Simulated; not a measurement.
# V2F4, r2SCAN +U: a self-consistent calculation at fixed positions

Program: an electronic-structure code (development build), plane waves with its own PAW datasets. The cell is a known structure type with other elements put in, at an estimated volume. It was generated, and needn't be a real material.

## Input

Lengths are in Å, energies in eV and positions fractional. Keys for the starting density, mixing and convergence are left out.

```yaml
crystal:
  lattice:
    - [4.92611179, 0.0, 0.0]
    - [0.0, 4.92611179, 0.0]
    - [0.0, 0.0, 3.23818784]
  atoms:
    - { symbol: V, position: [0.0, 0.0, 0.0], spin: 3.0 }
    - { symbol: V, position: [0.5, 0.5, 0.5], spin: 3.0 }
    - { symbol: F, position: [0.304, 0.304, 0.0] }
    - { symbol: F, position: [0.696, 0.696, 0.0] }
    - { symbol: F, position: [0.804, 0.196, 0.5] }
    - { symbol: F, position: [0.196, 0.804, 0.5] }
kpoints:
  mp_grid: { grid: [4, 4, 6], shift: [0.0, 0.0, 0.0] }
magnetization:
  spin_polarized: true
scf:
  occupations: { method: fermi_dirac, width: 0.0526 }
hamiltonian:
  pseudopotentials: { kind: paw }
  xc: r2scan
  hubbard:
    projectors: all-electron-ortho-atomic
    sites: [{ species: V, l: d, u_eff: 3.36 }]
basis:
  ecutwfc: 500
```

## Result

- Free energy: -9078.2640 eV per cell, -1513.0440 eV per atom (its zero depends on the PAW datasets)
- Energy extrapolated to zero smearing: -9078.2640 eV per cell
- Valence electrons: 54
- k-points at the start of the run: 24
- Spin: collinear
- Total spin moment of the cell: about 6.0 μB

Electrons near each atom are the smooth valence density's integral over a sphere (radii in Å: V 1.40, F 0.96). The spheres may overlap, only waves up to 11 Å⁻¹ are summed, and the values aren't ionic charges. The spin moments are the program's own, from other spheres that don't overlap.

| Atom | Electrons | Spin moment, μB |
|---|---|---|
| V 1 | 12.04 | 2.33 |
| V 2 | 12.04 | 2.33 |
| F 3 | 6.78 | 0.02 |
| F 4 | 6.78 | 0.02 |
| F 5 | 6.78 | 0.02 |
| F 6 | 6.78 | 0.02 |

Long-wave Fourier components of the smooth valence density, as its integral over the cell times exp(-iG·r), in electrons:

| h k l | d, Å | Re | Im |
|---|---|---|---|
| 1 1 0 | 3.483 | 20.8 | 0.00 |
| 1 -1 0 | 3.483 | 20.8 | 0.00 |
| 0 1 1 | 2.706 | 8.64 | 0.00 |
| 0 1 -1 | 2.706 | 8.64 | 0.00 |
| 1 0 1 | 2.706 | 8.64 | 0.00 |
| 1 0 -1 | 2.706 | 8.64 | 0.00 |
| 0 2 0 | 2.463 | -0.64 | 0.00 |
| 2 0 0 | 2.463 | -0.64 | 0.00 |
| 1 1 1 | 2.372 | -16.8 | 0.00 |
| 1 1 -1 | 2.372 | -16.8 | 0.00 |
| 1 -1 1 | 2.372 | 16.8 | 0.00 |
| 1 -1 -1 | 2.372 | 16.8 | 0.00 |
| 1 2 0 | 2.203 | 10.5 | 0.00 |
| 1 -2 0 | 2.203 | -10.5 | 0.00 |

This state isn't known to be the ground state.
